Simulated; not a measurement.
# Pb4O2F2Br2, PBE: a self-consistent calculation at fixed positions

Program: an electronic-structure code (development build), plane waves with its own PAW datasets. The cell is a known structure type with other elements put in, at an estimated volume. It was generated, and needn't be a real material.

## Input

Lengths are in Å, energies in eV and positions fractional. Keys for the starting density, mixing and convergence are left out.

```yaml
crystal:
  lattice:
    - [-5.891412, 0.0, 0.0]
    - [0.0, -5.891412, 0.0]
    - [0.0, 2.945706, 6.457797]
  atoms:
    - { symbol: Pb, position: [0.7806, 0.89638, 0.29276] }
    - { symbol: Pb, position: [0.2194, 0.39638, 0.29276] }
    - { symbol: Pb, position: [0.7806, 0.60362, 0.70724] }
    - { symbol: Pb, position: [0.2194, 0.10362, 0.70724] }
    - { symbol: O, position: [0.0, 0.25, 0.5] }
    - { symbol: O, position: [0.0, 0.75, 0.5] }
    - { symbol: F, position: [0.5, 0.25, 0.5] }
    - { symbol: F, position: [0.5, 0.75, 0.5] }
    - { symbol: Br, position: [0.7803, 0.25, 0.0] }
    - { symbol: Br, position: [0.2197, 0.75, 0.0] }
kpoints:
  mp_grid: { grid: [3, 4, 3], shift: [0.0, 0.0, 0.0] }
magnetization:
  spin_polarized: false
scf:
  occupations: { method: cold, width: 0.0221 }
  lower_state_search: "off"
hamiltonian:
  pseudopotentials: { kind: paw }
  xc: pbe
basis:
  ecutwfc: 420
```

## Result

- Free energy: -55948.1088 eV per cell, -5594.8109 eV per atom (its zero depends on the PAW datasets)
- Energy extrapolated to zero smearing: -55948.1088 eV per cell
- Valence electrons: 96
- k-points at the start of the run: 14
- Spin: not polarised

Electrons near each atom are the smooth valence density's integral over a sphere (radii in Å: Pb 1.40, O 0.95, F 0.96, Br 1.40). The spheres may overlap, only waves up to 11 Å⁻¹ are summed, and the values aren't ionic charges.

| Atom | Electrons |
|---|---|
| Pb 1 | 11.82 |
| Pb 2 | 11.82 |
| Pb 3 | 11.82 |
| Pb 4 | 11.82 |
| O 5 | 5.59 |
| O 6 | 5.59 |
| F 7 | 6.66 |
| F 8 | 6.66 |
| Br 9 | 6.06 |
| Br 10 | 6.06 |

Long-wave Fourier components of the smooth valence density, as its integral over the cell times exp(-iG·r), in electrons:

| h k l | d, Å | Re | Im |
|---|---|---|---|
| 0 0 1 | 6.458 | -25.6 | 0.00 |
| 1 0 0 | 5.891 | 8.89 | 0.00 |
| 1 0 1 | 4.352 | 1.68 | 0.00 |
| 1 0 -1 | 4.352 | 1.68 | 0.00 |
| 1 1 0 | 3.965 | -14.0 | 0.00 |
| 1 1 -1 | 3.965 | -14.0 | 0.00 |
| 1 -1 0 | 3.965 | 14.0 | 0.00 |
| 1 -1 1 | 3.965 | 14.0 | 0.00 |
| 0 0 2 | 3.229 | -0.16 | 0.00 |
| 1 1 1 | 2.994 | 32.6 | 0.00 |
| 1 1 -2 | 2.994 | 32.6 | 0.00 |
| 1 -1 2 | 2.994 | -32.6 | 0.00 |
| 1 -1 -1 | 2.994 | -32.6 | 0.00 |
| 0 2 -1 | 2.946 | -15.0 | 0.00 |

This state isn't known to be the ground state.
